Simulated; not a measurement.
# Zn2Br4Si2Dy2Al3, PBE: a self-consistent calculation at fixed positions

Program: an electronic-structure code (development build), plane waves with its own PAW datasets. The cell is a stack of two films. It was generated, and needn't be a real material.

## Input

Lengths are in Å, energies in eV and positions fractional. Keys for the starting density, mixing and convergence are left out.

```yaml
crystal:
  lattice:
    - [6.092509, 0.077164, -0.014815]
    - [-1.379008, -3.72512, -0.00508]
    - [-0.033082, 0.030004, 13.621691]
  atoms:
    - { symbol: Zn, position: [0.447359, 0.699294, 0.259004] }
    - { symbol: Zn, position: [0.393585, 0.033325, 0.507774] }
    - { symbol: Br, position: [0.277659, 0.604277, 0.025821] }
    - { symbol: Br, position: [0.213893, 0.996831, 0.307868] }
    - { symbol: Br, position: [0.707233, 0.238599, 0.165947] }
    - { symbol: Br, position: [0.585324, 0.624236, 0.445766] }
    - { symbol: Si, position: [0.11114, 0.908351, 0.945968] }
    - { symbol: Si, position: [0.565199, 0.702835, 0.635845] }
    - { symbol: Dy, position: [0.006349, 0.341358, 0.637653] }
    - { symbol: Dy, position: [0.690553, 0.236693, 0.915275] }
    - { symbol: Al, position: [0.87479, 0.777853, 0.789295] }
    - { symbol: Al, position: [0.461296, 0.173351, 0.724015] }
    - { symbol: Al, position: [0.26843, 0.526851, 0.82352] }
kpoints:
  mp_grid: { grid: [3, 5, 2], shift: [0.0, 0.0, 0.5] }
magnetization:
  spin_polarized: false
scf:
  occupations: { method: fermi_dirac }
  lower_state_search: "off"
hamiltonian:
  pseudopotentials: { kind: paw }
  xc: pbe
basis:
  ecutwfc: 420
```

## Result

- Free energy: -41859.5895 eV per cell, -3219.9684 eV per atom (its zero depends on the PAW datasets)
- Energy extrapolated to zero smearing: -41858.8056 eV per cell
- Valence electrons: 109
- k-points at the start of the run: 15
- Spin: not polarised

Electrons near each atom are the smooth valence density's integral over a sphere (radii in Å: Zn 1.40, Br 1.40, Si 1.40, Dy 1.40, Al 1.40). The spheres may overlap, only waves up to 11 Å⁻¹ are summed, and the values aren't ionic charges.

| Atom | Electrons |
|---|---|
| Zn 1 | 11.16 |
| Zn 2 | 11.30 |
| Br 3 | 6.28 |
| Br 4 | 6.15 |
| Br 5 | 6.06 |
| Br 6 | 6.22 |
| Si 7 | 3.60 |
| Si 8 | 3.44 |
| Dy 9 | 17.92 |
| Dy 10 | 17.99 |
| Al 11 | 2.22 |
| Al 12 | 2.34 |
| Al 13 | 2.14 |

Long-wave Fourier components of the smooth valence density, as its integral over the cell times exp(-iG·r), in electrons:

| h k l | d, Å | Re | Im |
|---|---|---|---|
| 0 0 1 | 13.621 | -4.40 | 10.2 |
| 0 0 2 | 6.811 | 5.05 | -0.35 |
| 1 0 0 | 5.687 | -14.4 | 0.99 |
| 1 0 -1 | 5.259 | 9.12 | -4.12 |
| 1 0 1 | 5.236 | -11.3 | 33.6 |
| 0 0 3 | 4.540 | 7.32 | 31.9 |
| 1 0 -2 | 4.378 | 1.74 | 19.2 |
| 1 0 2 | 4.352 | -13.0 | -15.4 |
| 1 -1 0 | 3.790 | -26.3 | 9.03 |
| 0 1 0 | 3.707 | -1.22 | -15.4 |
| 1 -1 1 | 3.652 | -9.54 | -13.0 |
| 1 -1 -1 | 3.651 | -7.71 | 6.18 |
| 0 1 -1 | 3.581 | -24.6 | -0.52 |
| 0 1 1 | 3.573 | 18.1 | -9.51 |

This state isn't known to be the ground state.
